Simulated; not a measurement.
# Se4Tm4, PBE: a self-consistent calculation at fixed positions

Program: an electronic-structure code (development build), plane waves with its own PAW datasets. The cell is disordered. It was generated, and needn't be a real material.

## Input

Lengths are in Å, energies in eV and positions fractional. Keys for the starting density, mixing and convergence are left out.

```yaml
crystal:
  lattice:
    - [7.558759, -0.666304, 0.415143]
    - [-1.001144, 4.931461, 0.209455]
    - [-0.370416, -0.0875, 5.762313]
  atoms:
    - { symbol: Se, position: [0.675273, 0.465904, 0.654368] }
    - { symbol: Se, position: [0.034971, 0.464572, 0.061203] }
    - { symbol: Se, position: [0.148766, 0.271141, 0.726749] }
    - { symbol: Se, position: [0.556695, 0.939347, 0.31017] }
    - { symbol: Tm, position: [0.352949, 0.351741, 0.28865] }
    - { symbol: Tm, position: [0.049644, 0.744736, 0.49336] }
    - { symbol: Tm, position: [0.845125, 0.884388, 0.995264] }
    - { symbol: Tm, position: [0.432539, 0.924231, 0.813281] }
kpoints:
  mp_grid: { grid: [3, 4, 3], shift: [0.0, 0.5, 0.5] }
magnetization:
  spin_polarized: false
scf:
  occupations: { method: fermi_dirac }
  lower_state_search: "off"
hamiltonian:
  pseudopotentials: { kind: paw }
  xc: pbe
basis:
  ecutwfc: 420
```

## Result

- Free energy: -73531.6381 eV per cell, -9191.4548 eV per atom (its zero depends on the PAW datasets)
- Energy extrapolated to zero smearing: -73530.9380 eV per cell
- Valence electrons: 156
- k-points at the start of the run: 18
- Spin: not polarised

Electrons near each atom are the smooth valence density's integral over a sphere (radii in Å: Se 1.40, Tm 1.40). The spheres may overlap, only waves up to 11 Å⁻¹ are summed, and the values aren't ionic charges.

| Atom | Electrons |
|---|---|
| Se 1 | 15.00 |
| Se 2 | 15.16 |
| Se 3 | 15.15 |
| Se 4 | 15.06 |
| Tm 5 | 20.88 |
| Tm 6 | 20.90 |
| Tm 7 | 20.88 |
| Tm 8 | 20.84 |

Long-wave Fourier components of the smooth valence density, as the integral over the cell of the density times exp(-iG·r), in electrons:

| h k l | d, Å | Re | Im |
|---|---|---|---|
| 1 0 0 | 7.293 | 2.66 | -11.3 |
| 0 0 1 | 5.770 | 0.69 | 6.00 |
| 0 1 0 | 4.829 | 3.63 | 11.1 |
| 1 -1 0 | 4.677 | 2.95 | -1.43 |
| 1 0 1 | 4.532 | 3.48 | 16.9 |
| 1 0 -1 | 4.518 | 11.9 | 8.22 |
| 0 1 1 | 3.776 | 10.8 | 7.17 |
| 1 -1 -1 | 3.698 | -7.54 | 36.8 |
| 2 0 0 | 3.646 | 24.0 | 1.13 |
| 0 1 -1 | 3.635 | 17.1 | -7.48 |
| 1 1 0 | 3.589 | -40.3 | 21.2 |
| 1 -1 1 | 3.572 | 11.1 | 19.8 |
| 2 -1 0 | 3.407 | 17.5 | -2.28 |
| 1 1 1 | 3.090 | 21.0 | 3.41 |

This state isn't known to be the ground state. Spin polarisation was switched off, and a magnetic state may lie much lower.
